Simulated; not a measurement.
# Cu6Ge3Zr2, PBE: a self-consistent calculation at fixed positions

Program: an electronic-structure code (development build), plane waves with its own PAW datasets. The cell is a known structure type with other elements put in, then strained and with its atoms displaced. It was generated, and needn't be a real material.

## Input

Lengths are in Å, energies in eV and positions fractional. Keys for the starting density, mixing and convergence are left out.

```yaml
crystal:
  lattice:
    - [7.293178, -0.137793, 0.002758]
    - [-3.765922, 6.186282, -0.099231]
    - [0.001485, -0.060821, 3.924984]
  atoms:
    - { symbol: Cu, position: [0.18744, 0.00079, 0.006169] }
    - { symbol: Cu, position: [0.811723, 0.818066, 0.992621] }
    - { symbol: Cu, position: [0.000121, 0.186947, 0.01702] }
    - { symbol: Ge, position: [0.372791, 0.999431, 0.493927] }
    - { symbol: Ge, position: [0.620143, 0.621829, 0.502617] }
    - { symbol: Ge, position: [0.002237, 0.38628, 0.506906] }
    - { symbol: Zr, position: [0.335026, 0.671316, 0.006306] }
    - { symbol: Zr, position: [0.662652, 0.336594, 0.002425] }
    - { symbol: Cu, position: [0.706692, 0.001743, 0.502857] }
    - { symbol: Cu, position: [0.295788, 0.301136, 0.490525] }
    - { symbol: Cu, position: [0.006029, 0.712244, 0.512576] }
kpoints:
  mp_grid: { grid: [3, 3, 5], shift: [0.0, 0.5, 0.5] }
magnetization:
  spin_polarized: false
scf:
  occupations: { method: fermi_dirac, width: 0.1228 }
  lower_state_search: "off"
hamiltonian:
  pseudopotentials: { kind: paw }
  xc: pbe
basis:
  ecutwfc: 420
```

## Result

- Free energy: -61005.7992 eV per cell, -5545.9817 eV per atom (its zero depends on the PAW datasets)
- Energy extrapolated to zero smearing: -61005.6659 eV per cell
- Valence electrons: 180
- k-points at the start of the run: 23
- Spin: not polarised

Electrons near each atom are the smooth valence density's integral over a sphere (radii in Å: Cu 1.40, Ge 1.40, Zr 1.40). The spheres may overlap, only waves up to 11 Å⁻¹ are summed, and the values aren't ionic charges.

| Atom | Electrons |
|---|---|
| Cu 1 | 18.87 |
| Cu 2 | 18.87 |
| Cu 3 | 18.83 |
| Ge 4 | 13.30 |
| Ge 5 | 13.33 |
| Ge 6 | 13.27 |
| Zr 7 | 9.90 |
| Zr 8 | 9.87 |
| Cu 9 | 18.67 |
| Cu 10 | 18.70 |
| Cu 11 | 18.72 |

Long-wave Fourier components of the smooth valence density, as its integral over the cell times exp(-iG·r), in electrons:

| h k l | d, Å | Re | Im |
|---|---|---|---|
| 1 -1 0 | 6.369 | 24.1 | 0.48 |
| 1 0 0 | 6.157 | 23.6 | -1.23 |
| 0 1 0 | 6.112 | 24.0 | 0.67 |
| 0 0 1 | 3.924 | -17.9 | -1.18 |
| 2 -1 0 | 3.645 | -23.5 | 5.38 |
| 1 -2 0 | 3.616 | -21.0 | -4.65 |
| 1 1 0 | 3.500 | -19.6 | -3.32 |
| 1 -1 1 | 3.365 | 19.8 | -0.97 |
| 0 1 -1 | 3.350 | 22.8 | 0.69 |
| 1 0 -1 | 3.333 | 20.4 | 0.32 |
| 1 -1 -1 | 3.317 | 16.9 | 1.37 |
| 1 0 1 | 3.285 | 14.7 | 1.48 |
| 0 1 1 | 3.256 | 15.0 | -1.95 |
| 2 -2 0 | 3.184 | -12.0 | 1.83 |

This state isn't known to be the ground state.
